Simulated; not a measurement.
# TiSe6Cs2, a composed functional: a self-consistent calculation at fixed positions

Program: an electronic-structure code (development build), plane waves with its own PAW datasets. The cell is a known structure type with other elements put in, at an estimated volume. It was generated, and needn't be a real material.

## Input

Lengths are in Å, energies in eV and positions fractional. Keys for the starting density, mixing and convergence are left out.

```yaml
crystal:
  lattice:
    - [3.657878, 6.335628, 0.0]
    - [-3.657878, 6.335628, 0.0]
    - [0.0, 0.0, 5.717932]
  atoms:
    - { symbol: Ti, position: [0.0, 0.0, 0.0] }
    - { symbol: Se, position: [0.16, 0.68, 0.198] }
    - { symbol: Se, position: [0.16, 0.16, 0.198] }
    - { symbol: Se, position: [0.68, 0.16, 0.198] }
    - { symbol: Se, position: [0.84, 0.32, 0.802] }
    - { symbol: Se, position: [0.32, 0.84, 0.802] }
    - { symbol: Se, position: [0.84, 0.84, 0.802] }
    - { symbol: Cs, position: [0.3333, 0.3334, 0.692] }
    - { symbol: Cs, position: [0.6667, 0.6666, 0.308] }
kpoints:
  mp_grid: { grid: [3, 3, 3], shift: [0.0, 0.0, 0.5] }
magnetization:
  spin_polarized: false
scf:
  occupations: { method: fermi_dirac }
  lower_state_search: "off"
hamiltonian:
  pseudopotentials: { kind: paw }
  xc: { exchange: r2scan, correlation: pbe }
basis:
  ecutwfc: 500
```

## Result

- Free energy: -46744.5183 eV per cell, -5193.8354 eV per atom (its zero depends on the PAW datasets)
- Energy extrapolated to zero smearing: -46744.3393 eV per cell
- Valence electrons: 126
- k-points at the start of the run: 10
- Spin: not polarised

Electrons near each atom are the smooth valence density's integral over a sphere (radii in Å: Ti 1.40, Se 1.40, Cs 1.40). The spheres may overlap, only waves up to 11 Å⁻¹ are summed, and the values aren't ionic charges.

| Atom | Electrons |
|---|---|
| Ti 1 | 11.74 |
| Se 2 | 14.95 |
| Se 3 | 14.95 |
| Se 4 | 14.95 |
| Se 5 | 14.95 |
| Se 6 | 14.95 |
| Se 7 | 14.95 |
| Cs 8 | 6.69 |
| Cs 9 | 6.69 |

Long-wave Fourier components of the smooth valence density, as its integral over the cell times exp(-iG·r), in electrons:

| h k l | d, Å | Re | Im |
|---|---|---|---|
| 0 1 0 | 6.336 | 22.4 | 0.00 |
| 1 0 0 | 6.336 | 22.4 | 0.00 |
| 1 1 0 | 6.336 | 22.4 | 0.00 |
| 0 0 1 | 5.718 | 32.9 | 0.00 |
| 0 1 1 | 4.245 | 4.82 | 0.00 |
| 0 1 -1 | 4.245 | 27.4 | 0.00 |
| 1 0 1 | 4.245 | 4.82 | 0.00 |
| 1 0 -1 | 4.245 | 27.4 | 0.00 |
| 1 1 1 | 4.245 | 27.4 | 0.00 |
| 1 1 -1 | 4.245 | 4.82 | 0.00 |
| 1 -1 0 | 3.658 | -7.16 | 0.00 |
| 1 2 0 | 3.658 | -7.16 | 0.00 |
| 2 1 0 | 3.658 | -7.16 | 0.00 |
| 0 2 0 | 3.168 | -29.2 | 0.00 |

This state isn't known to be the ground state.
